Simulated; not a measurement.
# P2Tl2O8InLi2Au, r2SCAN: a self-consistent calculation at fixed positions

Program: an electronic-structure code (development build), plane waves with its own PAW datasets. The cell is a stack of two films. It was generated, and needn't be a real material.

## Input

Lengths are in Å, energies in eV and positions fractional. Keys for the starting density, mixing and convergence are left out.

```yaml
crystal:
  lattice:
    - [4.876153, 0.059248, 0.077989]
    - [-2.073973, 4.153497, -0.053224]
    - [0.189757, -0.052076, 11.627124]
  atoms:
    - { symbol: P, position: [0.659549, 0.937536, 0.058604] }
    - { symbol: P, position: [0.9571, 0.669738, 0.398074] }
    - { symbol: Tl, position: [0.314001, 0.291807, 0.229608] }
    - { symbol: Tl, position: [0.301095, 0.294988, 0.571664] }
    - { symbol: O, position: [0.02604, 0.074987, 0.063713] }
    - { symbol: O, position: [0.608591, 0.522805, 0.39584] }
    - { symbol: O, position: [0.076016, 0.999205, 0.395075] }
    - { symbol: O, position: [0.547678, 0.595004, 0.05873] }
    - { symbol: O, position: [0.555793, 0.051795, 0.18249] }
    - { symbol: O, position: [0.057234, 0.535186, 0.518938] }
    - { symbol: O, position: [0.059199, 0.544904, 0.27321] }
    - { symbol: O, position: [0.564022, 0.057582, 0.612339] }
    - { symbol: In, position: [0.880597, 0.933322, 0.803286] }
    - { symbol: Li, position: [0.216995, 0.601595, 0.871367] }
    - { symbol: Au, position: [0.54716, 0.270643, 0.72725] }
    - { symbol: Li, position: [0.55777, 0.273319, 0.952499] }
kpoints:
  mp_grid: { grid: [4, 4, 2], shift: [0.0, 0.0, 0.5] }
magnetization:
  spin_polarized: false
scf:
  occupations: { method: fermi_dirac, width: 0.0155 }
  lower_state_search: "off"
hamiltonian:
  pseudopotentials: { kind: paw }
  xc: r2scan
basis:
  ecutwfc: 500
```

## Result

- Free energy: -48161.4346 eV per cell, -3010.0897 eV per atom (its zero depends on the PAW datasets)
- Energy extrapolated to zero smearing: -48161.4344 eV per cell
- Valence electrons: 122
- k-points at the start of the run: 16
- Spin: not polarised

Electrons near each atom are the smooth valence density's integral over a sphere (radii in Å: P 1.39, Tl 1.40, O 0.95, In 1.40, Li 1.40, Au 1.40). The spheres may overlap, only waves up to 11 Å⁻¹ are summed, and the values aren't ionic charges.

| Atom | Electrons |
|---|---|
| P 1 | 8.09 |
| P 2 | 9.26 |
| Tl 3 | 11.28 |
| Tl 4 | 11.61 |
| O 5 | 5.79 |
| O 6 | 5.90 |
| O 7 | 6.10 |
| O 8 | 6.03 |
| O 9 | 5.81 |
| O 10 | 5.76 |
| O 11 | 5.76 |
| O 12 | 5.93 |
| In 13 | 11.40 |
| Li 14 | 2.45 |
| Au 15 | 18.97 |
| Li 16 | 3.20 |

Long-wave Fourier components of the smooth valence density, as its integral over the cell times exp(-iG·r), in electrons:

| h k l | d, Å | Re | Im |
|---|---|---|---|
| 0 0 1 | 11.622 | -9.93 | 3.04 |
| 0 0 2 | 5.811 | -14.2 | -10.4 |
| 1 0 0 | 4.388 | -13.5 | -2.70 |
| 0 1 0 | 4.178 | 1.21 | -25.1 |
| 1 0 1 | 4.139 | -15.8 | 0.44 |
| 1 0 -1 | 4.072 | 9.69 | 19.7 |
| 1 -1 0 | 4.026 | 19.0 | -13.6 |
| 0 1 -1 | 3.944 | 2.24 | -1.56 |
| 0 1 1 | 3.920 | 19.5 | 15.2 |
| 0 0 3 | 3.874 | -1.97 | -9.41 |
| 1 -1 1 | 3.842 | 12.1 | 9.23 |
| 1 -1 -1 | 3.767 | -2.65 | 14.4 |
| 1 0 2 | 3.544 | 3.58 | 16.8 |
| 1 0 -2 | 3.461 | 14.3 | -23.6 |

This state isn't known to be the ground state.
